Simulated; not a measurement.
# La2F6, r2SCAN: a self-consistent calculation at fixed positions

Program: an electronic-structure code (development build), plane waves with its own PAW datasets. The cell is strained, with displaced atoms. It was generated, and needn't be a real material.

## Input

Lengths are in Å, energies in eV and positions fractional. Keys for the starting density, mixing and convergence are left out.

```yaml
crystal:
  lattice:
    - [2.077609, 3.592584, 0.041278]
    - [-2.054226, 3.579084, 0.053952]
    - [-0.02247, 0.097476, 7.428845]
  atoms:
    - { symbol: La, position: [0.343371, 0.313912, 0.244624] }
    - { symbol: La, position: [0.646822, 0.638588, 0.742517] }
    - { symbol: F, position: [0.025408, 0.971001, 0.245076] }
    - { symbol: F, position: [0.997142, 0.036018, 0.761918] }
    - { symbol: F, position: [0.337207, 0.314846, 0.568373] }
    - { symbol: F, position: [0.675897, 0.660716, 0.074586] }
    - { symbol: F, position: [0.327075, 0.312608, 0.936239] }
    - { symbol: F, position: [0.660758, 0.709026, 0.429775] }
kpoints:
  mp_grid: { grid: [5, 5, 3], shift: [0.0, 0.5, 0.0] }
magnetization:
  spin_polarized: false
scf:
  occupations: { method: fermi_dirac, width: 0.0507 }
  lower_state_search: "off"
hamiltonian:
  pseudopotentials: { kind: paw }
  xc: r2scan
basis:
  ecutwfc: 500
```

## Result

- Free energy: -17405.7650 eV per cell, -2175.7206 eV per atom (its zero depends on the PAW datasets)
- Energy extrapolated to zero smearing: -17405.7650 eV per cell
- Valence electrons: 64
- k-points at the start of the run: 38
- Spin: not polarised

Electrons near each atom are the smooth valence density's integral over a sphere (radii in Å: La 1.40, F 0.96). The spheres may overlap, only waves up to 11 Å⁻¹ are summed, and the values aren't ionic charges.

| Atom | Electrons |
|---|---|
| La 1 | 8.10 |
| La 2 | 8.12 |
| F 3 | 6.79 |
| F 4 | 6.81 |
| F 5 | 6.76 |
| F 6 | 6.75 |
| F 7 | 6.76 |
| F 8 | 6.76 |

Long-wave Fourier components of the smooth valence density, as its integral over the cell times exp(-iG·r), in electrons:

| h k l | d, Å | Re | Im |
|---|---|---|---|
| 0 0 1 | 7.427 | 0.62 | -0.55 |
| 0 0 2 | 3.713 | -7.05 | -0.80 |
| 1 0 0 | 3.590 | -5.93 | -1.02 |
| 1 1 0 | 3.585 | -6.68 | -1.83 |
| 0 1 0 | 3.570 | -3.01 | -1.22 |
| 1 1 1 | 3.262 | 2.95 | 1.01 |
| 1 0 1 | 3.242 | 1.44 | -0.35 |
| 0 1 1 | 3.241 | 2.90 | -2.16 |
| 1 0 -1 | 3.222 | 1.26 | -0.35 |
| 1 1 -1 | 3.196 | -0.57 | -2.07 |
| 0 1 -1 | 3.194 | -4.38 | -0.15 |
| 1 1 2 | 2.614 | -15.9 | 1.81 |
| 0 1 2 | 2.598 | -12.0 | 2.08 |
| 1 0 2 | 2.591 | -12.6 | 1.09 |

This state isn't known to be the ground state.
